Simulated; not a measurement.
# Zr, PBE: a self-consistent calculation at fixed positions

Program: an electronic-structure code (development build), plane waves with its own PAW datasets. The cell is a known structure type with other elements put in, at an estimated volume. It was generated, and needn't be a real material.

## Input

Lengths are in Å, energies in eV and positions fractional. Keys for the starting density, mixing and convergence are left out.

```yaml
crystal:
  lattice:
    - [0.0, 2.110731, 2.110731]
    - [2.110731, 0.0, 2.110731]
    - [2.110731, 2.110731, 0.0]
  atoms:
    - { symbol: Zr, position: [0.0, 0.0, 0.0] }
kpoints:
  mp_grid: { grid: [7, 7, 7], shift: [0.0, 0.0, 0.0] }
magnetization:
  spin_polarized: false
scf:
  occupations: { method: gaussian, width: 0.0108 }
  lower_state_search: "off"
hamiltonian:
  pseudopotentials: { kind: paw }
  xc: pbe
basis:
  ecutwfc: 420
```

## Result

- Free energy: -4183.4397 eV per cell, -4183.4397 eV per atom (its zero depends on the PAW datasets)
- Energy extrapolated to zero smearing: -4183.4394 eV per cell
- Valence electrons: 12
- k-points at the start of the run: 20
- Spin: not polarised

Electrons near each atom are the smooth valence density's integral over a sphere (radii in Å: Zr 1.40). The spheres may overlap, only waves up to 11 Å⁻¹ are summed, and the values aren't ionic charges.

| Atom | Electrons |
|---|---|
| Zr 1 | 10.45 |

Long-wave Fourier components of the smooth valence density, as its integral over the cell times exp(-iG·r), in electrons:

| h k l | d, Å | Re | Im |
|---|---|---|---|
| 0 0 1 | 2.437 | 4.46 | 0.00 |
| 0 1 0 | 2.437 | 4.46 | 0.00 |
| 1 0 0 | 2.437 | 4.46 | 0.00 |
| 1 1 1 | 2.437 | 4.46 | 0.00 |
| 0 1 1 | 2.111 | 3.53 | 0.00 |
| 1 0 1 | 2.111 | 3.53 | 0.00 |
| 1 1 0 | 2.111 | 3.53 | 0.00 |
| 0 1 -1 | 1.492 | 1.42 | 0.00 |
| 1 0 -1 | 1.492 | 1.42 | 0.00 |
| 1 1 2 | 1.492 | 1.42 | 0.00 |
| 1 -1 0 | 1.492 | 1.42 | 0.00 |
| 1 2 1 | 1.492 | 1.42 | 0.00 |
| 2 1 1 | 1.492 | 1.42 | 0.00 |
| 0 1 2 | 1.273 | 0.57 | 0.00 |

This state isn't known to be the ground state.
